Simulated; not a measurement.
# Ir2CeSn, r2SCAN: a self-consistent calculation at fixed positions

Program: an electronic-structure code (development build), plane waves with its own PAW datasets. The cell is a known structure type with other elements put in, then strained and with its atoms displaced. It was generated, and needn't be a real material.

## Input

Lengths are in Å, energies in eV and positions fractional. Keys for the starting density, mixing and convergence are left out.

```yaml
crystal:
  lattice:
    - [0.008031, 3.356689, 3.305845]
    - [3.36586, -0.025422, 3.339298]
    - [3.340582, 3.364863, -0.000144]
  atoms:
    - { symbol: Ir, position: [0.238309, 0.238572, 0.257219] }
    - { symbol: Ir, position: [0.754336, 0.720853, 0.759666] }
    - { symbol: Ce, position: [0.443126, 0.521502, 0.501804] }
    - { symbol: Sn, position: [0.994978, 0.983835, 0.014782] }
kpoints:
  mp_grid: { grid: [5, 5, 5], shift: [0.5, 0.5, 0.0] }
magnetization:
  spin_polarized: false
scf:
  occupations: { method: fermi_dirac }
  lower_state_search: standard
hamiltonian:
  pseudopotentials: { kind: paw }
  xc: r2scan
basis:
  ecutwfc: 500
```

## Result

- Free energy: -36527.1652 eV per cell, -9131.7913 eV per atom (its zero depends on the PAW datasets)
- Energy extrapolated to zero smearing: -36527.0995 eV per cell
- Valence electrons: 60
- k-points at the start of the run: 63
- Spin: not polarised

Electrons near each atom are the smooth valence density's integral over a sphere (radii in Å: Ir 1.40, Ce 1.40, Sn 1.40). The spheres may overlap, only waves up to 11 Å⁻¹ are summed, and the values aren't ionic charges.

| Atom | Electrons |
|---|---|
| Ir 1 | 16.05 |
| Ir 2 | 16.07 |
| Ce 3 | 9.65 |
| Sn 4 | 12.36 |

Long-wave Fourier components of the smooth valence density, as its integral over the cell times exp(-iG·r), in electrons:

| h k l | d, Å | Re | Im |
|---|---|---|---|
| 0 1 0 | 3.899 | 1.89 | 1.73 |
| 1 1 1 | 3.860 | 3.33 | -0.98 |
| 0 0 1 | 3.860 | 3.40 | -0.85 |
| 1 0 0 | 3.847 | 4.92 | -1.96 |
| 1 0 1 | 3.373 | -8.15 | 2.04 |
| 0 1 1 | 3.349 | -7.80 | -2.40 |
| 1 1 0 | 3.322 | -7.77 | -0.93 |
| 1 -1 0 | 2.383 | 23.8 | -0.78 |
| 0 1 -1 | 2.379 | 23.9 | 3.64 |
| 1 1 2 | 2.371 | 24.1 | 0.86 |
| 1 2 1 | 2.370 | 23.7 | 4.48 |
| 2 1 1 | 2.355 | 23.3 | 3.63 |
| 1 0 -1 | 2.347 | 23.5 | 2.83 |
| 1 -1 1 | 2.040 | 5.25 | -1.82 |

This state isn't known to be the ground state.
